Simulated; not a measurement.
# Hf16Au8, PBE: a self-consistent calculation at fixed positions

Program: an electronic-structure code (development build), plane waves with its own PAW datasets. The cell is strained, with displaced atoms. It was generated, and needn't be a real material.

## Input

Lengths are in Å, energies in eV and positions fractional. Keys for the starting density, mixing and convergence are left out.

```yaml
crystal:
  lattice:
    - [-0.273733, 6.726713, -0.044555]
    - [6.638325, -0.273733, 0.058503]
    - [3.077221, 3.306513, -12.017613]
  atoms:
    - { symbol: Hf, position: [0.21157, 0.149907, 0.159941] }
    - { symbol: Hf, position: [0.122973, 0.220874, 0.669952] }
    - { symbol: Hf, position: [0.15145, 0.673668, 0.164077] }
    - { symbol: Hf, position: [0.140138, 0.65477, 0.664182] }
    - { symbol: Hf, position: [0.628096, 0.230156, 0.158968] }
    - { symbol: Hf, position: [0.670935, 0.223647, 0.64012] }
    - { symbol: Hf, position: [0.670323, 0.673865, 0.173648] }
    - { symbol: Hf, position: [0.66584, 0.693378, 0.662896] }
    - { symbol: Hf, position: [0.306602, 0.372073, 0.344132] }
    - { symbol: Hf, position: [0.332141, 0.354992, 0.823394] }
    - { symbol: Hf, position: [0.295275, 0.81994, 0.337339] }
    - { symbol: Hf, position: [0.30222, 0.828991, 0.857953] }
    - { symbol: Hf, position: [0.794305, 0.318892, 0.321955] }
    - { symbol: Hf, position: [0.834245, 0.393483, 0.819861] }
    - { symbol: Hf, position: [0.779371, 0.825687, 0.364897] }
    - { symbol: Hf, position: [0.775046, 0.808583, 0.859703] }
    - { symbol: Au, position: [0.025675, 0.990076, 0.010918] }
    - { symbol: Au, position: [0.02962, 0.990072, 0.482779] }
    - { symbol: Au, position: [0.050738, 0.486671, 0.013392] }
    - { symbol: Au, position: [0.980645, 0.465242, 0.527166] }
    - { symbol: Au, position: [0.49324, 0.979848, 0.02297] }
    - { symbol: Au, position: [0.450119, 0.010049, 0.506368] }
    - { symbol: Au, position: [0.462948, 0.525209, 0.997359] }
    - { symbol: Au, position: [0.495962, 0.547447, 0.510934] }
kpoints:
  mp_grid: { grid: [3, 3, 2], shift: [0.5, 0.0, 0.5] }
magnetization:
  spin_polarized: false
scf:
  occupations: { method: fermi_dirac }
  lower_state_search: "off"
hamiltonian:
  pseudopotentials: { kind: paw }
  xc: pbe
basis:
  ecutwfc: 420
```

## Result

- Free energy: -356738.5160 eV per cell, -14864.1048 eV per atom (its zero depends on the PAW datasets)
- Energy extrapolated to zero smearing: -356738.1898 eV per cell
- Valence electrons: 568
- k-points at the start of the run: 9
- Spin: not polarised

Electrons near each atom are the smooth valence density's integral over a sphere (radii in Å: Hf 1.40, Au 1.40). The spheres may overlap, only waves up to 11 Å⁻¹ are summed, and the values aren't ionic charges.

| Atom | Electrons |
|---|---|
| Hf 1 | 23.97 |
| Hf 2 | 24.03 |
| Hf 3 | 23.97 |
| Hf 4 | 24.07 |
| Hf 5 | 23.99 |
| Hf 6 | 23.96 |
| Hf 7 | 23.90 |
| Hf 8 | 23.91 |
| Hf 9 | 23.88 |
| Hf 10 | 23.88 |
| Hf 11 | 23.95 |
| Hf 12 | 23.82 |
| Hf 13 | 23.88 |
| Hf 14 | 24.04 |
| Hf 15 | 23.87 |
| Hf 16 | 23.86 |
| Au 17 | 17.87 |
| Au 18 | 17.91 |
| Au 19 | 17.96 |
| Au 20 | 18.15 |
| Au 21 | 17.94 |
| Au 22 | 17.85 |
| Au 23 | 18.04 |
| Au 24 | 18.00 |

Long-wave Fourier components of the smooth valence density, as its integral over the cell times exp(-iG·r), in electrons:

| h k l | d, Å | Re | Im |
|---|---|---|---|
| 0 0 1 | 12.023 | -3.48 | -3.36 |
| 1 0 1 | 6.483 | -15.5 | -0.80 |
| 1 0 0 | 6.442 | -7.39 | -15.5 |
| 0 1 0 | 6.411 | -35.6 | 13.6 |
| 0 1 1 | 6.356 | 4.29 | -11.5 |
| 0 0 2 | 6.011 | -26.1 | -14.8 |
| 1 0 2 | 5.176 | -0.97 | -18.8 |
| 0 1 -1 | 5.147 | 1.32 | 32.5 |
| 1 0 -1 | 5.114 | 0.85 | -30.4 |
| 0 1 2 | 5.063 | 3.39 | 27.0 |
| 1 -1 0 | 4.918 | -1.66 | -5.53 |
| 1 -1 1 | 4.586 | -16.1 | -8.15 |
| 1 1 1 | 4.531 | 4.39 | -11.6 |
| 1 -1 -1 | 4.518 | 19.0 | -10.5 |

This state isn't known to be the ground state.
